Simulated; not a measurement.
# Hg3Sr3O6, PBE: a self-consistent calculation at fixed positions

Program: an electronic-structure code (development build), plane waves with its own PAW datasets. The cell is strained, with displaced atoms. It was generated, and needn't be a real material.

## Input

Lengths are in Å, energies in eV and positions fractional. Keys for the starting density, mixing and convergence are left out.

```yaml
crystal:
  lattice:
    - [3.681856, 0.047184, -0.019096]
    - [-1.800065, 3.240969, -0.04772]
    - [-0.094607, -0.327616, 18.078439]
  atoms:
    - { symbol: Hg, position: [0.380525, 0.014616, 0.66728] }
    - { symbol: Hg, position: [0.012851, 0.362111, 0.323878] }
    - { symbol: Hg, position: [0.624838, 0.642781, 0.999418] }
    - { symbol: Sr, position: [0.41796, 0.04306, 0.162779] }
    - { symbol: Sr, position: [0.002095, 0.368996, 0.833479] }
    - { symbol: Sr, position: [0.613963, 0.598155, 0.506387] }
    - { symbol: O, position: [0.677183, 0.640136, 0.096505] }
    - { symbol: O, position: [0.359239, 0.023563, 0.768336] }
    - { symbol: O, position: [0.988443, 0.378728, 0.443929] }
    - { symbol: O, position: [0.642042, 0.668253, 0.901632] }
    - { symbol: O, position: [0.037811, 0.409973, 0.226962] }
    - { symbol: O, position: [0.344106, 0.960671, 0.566589] }
kpoints:
  mp_grid: { grid: [6, 6, 1], shift: [0.5, 0.5, 0.5] }
magnetization:
  spin_polarized: false
scf:
  occupations: { method: fermi_dirac }
  lower_state_search: "off"
hamiltonian:
  pseudopotentials: { kind: paw }
  xc: pbe
basis:
  ecutwfc: 420
```

## Result

- Free energy: -55479.1175 eV per cell, -4623.2598 eV per atom (its zero depends on the PAW datasets)
- Energy extrapolated to zero smearing: -55479.1175 eV per cell
- Valence electrons: 126
- k-points at the start of the run: 18
- Spin: not polarised

Electrons near each atom are the smooth valence density's integral over a sphere (radii in Å: Hg 1.40, Sr 1.40, O 0.95). The spheres may overlap, only waves up to 11 Å⁻¹ are summed, and the values aren't ionic charges.

| Atom | Electrons |
|---|---|
| Hg 1 | 19.35 |
| Hg 2 | 19.06 |
| Hg 3 | 19.64 |
| Sr 4 | 8.24 |
| Sr 5 | 8.21 |
| Sr 6 | 8.34 |
| O 7 | 5.87 |
| O 8 | 5.79 |
| O 9 | 5.61 |
| O 10 | 5.85 |
| O 11 | 5.85 |
| O 12 | 5.81 |

Long-wave Fourier components of the smooth valence density, as the integral over the cell of the density times exp(-iG·r), in electrons:

| h k l | d, Å | Re | Im |
|---|---|---|---|
| 0 0 1 | 18.069 | 1.54 | 0.53 |
| 0 0 2 | 9.035 | -0.48 | -2.75 |
| 0 0 3 | 6.023 | 16.4 | 3.60 |
| 0 0 4 | 4.517 | 4.33 | -2.20 |
| 0 0 5 | 3.614 | -4.53 | -1.16 |
| 0 1 0 | 3.262 | -9.92 | -0.66 |
| 1 0 0 | 3.241 | -10.5 | -0.40 |
| 0 1 -1 | 3.230 | -1.62 | -5.89 |
| 1 0 -1 | 3.204 | -21.2 | 41.4 |
| 0 1 1 | 3.191 | -20.9 | 41.1 |
| 1 0 1 | 3.175 | -3.01 | -4.14 |
| 1 -1 0 | 3.172 | -8.79 | 0.85 |
| 1 -1 1 | 3.129 | 45.2 | 2.26 |
| 1 -1 -1 | 3.120 | 5.22 | 1.50 |

This state isn't known to be the ground state.
